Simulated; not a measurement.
# F6Be3H, PBE: a self-consistent calculation at fixed positions

Program: an electronic-structure code (development build), plane waves with its own PAW datasets. The cell is a crystal's, with a point defect. It was generated, and needn't be a real material.

## Input

Lengths are in Å, energies in eV and positions fractional. Keys for the starting density, mixing and convergence are left out.

```yaml
crystal:
  lattice:
    - [2.431414, 4.189971, -0.036711]
    - [-2.560046, 4.264238, -0.010171]
    - [-0.029052, -0.029629, 5.471772]
  atoms:
    - { symbol: F, position: [0.41579, 0.875187, 0.234605] }
    - { symbol: F, position: [0.725239, 0.429108, 0.544056] }
    - { symbol: F, position: [0.859781, 0.719893, 0.888837] }
    - { symbol: F, position: [0.292347, 0.128329, 0.777818] }
    - { symbol: F, position: [0.127269, 0.578885, 0.440581] }
    - { symbol: F, position: [0.591897, 0.249799, 0.112577] }
    - { symbol: Be, position: [0.467521, 0.530342, 0.323396] }
    - { symbol: Be, position: [0.998535, 0.482543, 0.663265] }
    - { symbol: Be, position: [0.518729, 0.022009, 0.018194] }
    - { symbol: H, position: [0.836402, 0.996117, 0.605977] }
kpoints:
  mp_grid: { grid: [4, 4, 4], shift: [0.5, 0.0, 0.0] }
magnetization:
  spin_polarized: false
scf:
  occupations: { method: fermi_dirac }
  lower_state_search: "off"
hamiltonian:
  pseudopotentials: { kind: paw }
  xc: pbe
basis:
  ecutwfc: 420
```

## Result

- Free energy: -5152.5994 eV per cell, -515.2599 eV per atom (its zero depends on the PAW datasets)
- Energy extrapolated to zero smearing: -5152.5455 eV per cell
- Valence electrons: 49
- k-points at the start of the run: 32
- Spin: not polarised

Electrons near each atom are the smooth valence density's integral over a sphere (radii in Å: F 0.96, Be 1.31, H 0.66). The spheres may overlap, only waves up to 11 Å⁻¹ are summed, and the values aren't ionic charges.

| Atom | Electrons |
|---|---|
| F 1 | 6.77 |
| F 2 | 6.78 |
| F 3 | 6.75 |
| F 4 | 6.75 |
| F 5 | 6.78 |
| F 6 | 6.82 |
| Be 7 | 3.71 |
| Be 8 | 4.40 |
| Be 9 | 5.13 |
| H 10 | 0.47 |

Long-wave Fourier components of the smooth valence density, as its integral over the cell times exp(-iG·r), in electrons:

| h k l | d, Å | Re | Im |
|---|---|---|---|
| 0 0 1 | 5.471 | -1.28 | -0.29 |
| 0 1 0 | 4.354 | -3.50 | 0.05 |
| 1 0 0 | 4.241 | -5.28 | 1.35 |
| 1 1 0 | 4.226 | -7.79 | 0.85 |
| 0 1 1 | 3.413 | 13.2 | -0.73 |
| 0 1 -1 | 3.401 | 8.02 | -0.61 |
| 1 0 -1 | 3.376 | -3.62 | -5.89 |
| 1 1 -1 | 3.362 | -6.50 | 11.9 |
| 1 0 1 | 3.328 | -7.03 | 10.9 |
| 1 1 1 | 3.326 | -3.34 | -4.08 |
| 0 0 2 | 2.736 | 0.10 | 0.94 |
| 1 -1 0 | 2.495 | -7.81 | -13.6 |
| 1 2 0 | 2.485 | -4.72 | -11.7 |
| 2 1 0 | 2.422 | -5.69 | 13.2 |

This state isn't known to be the ground state.
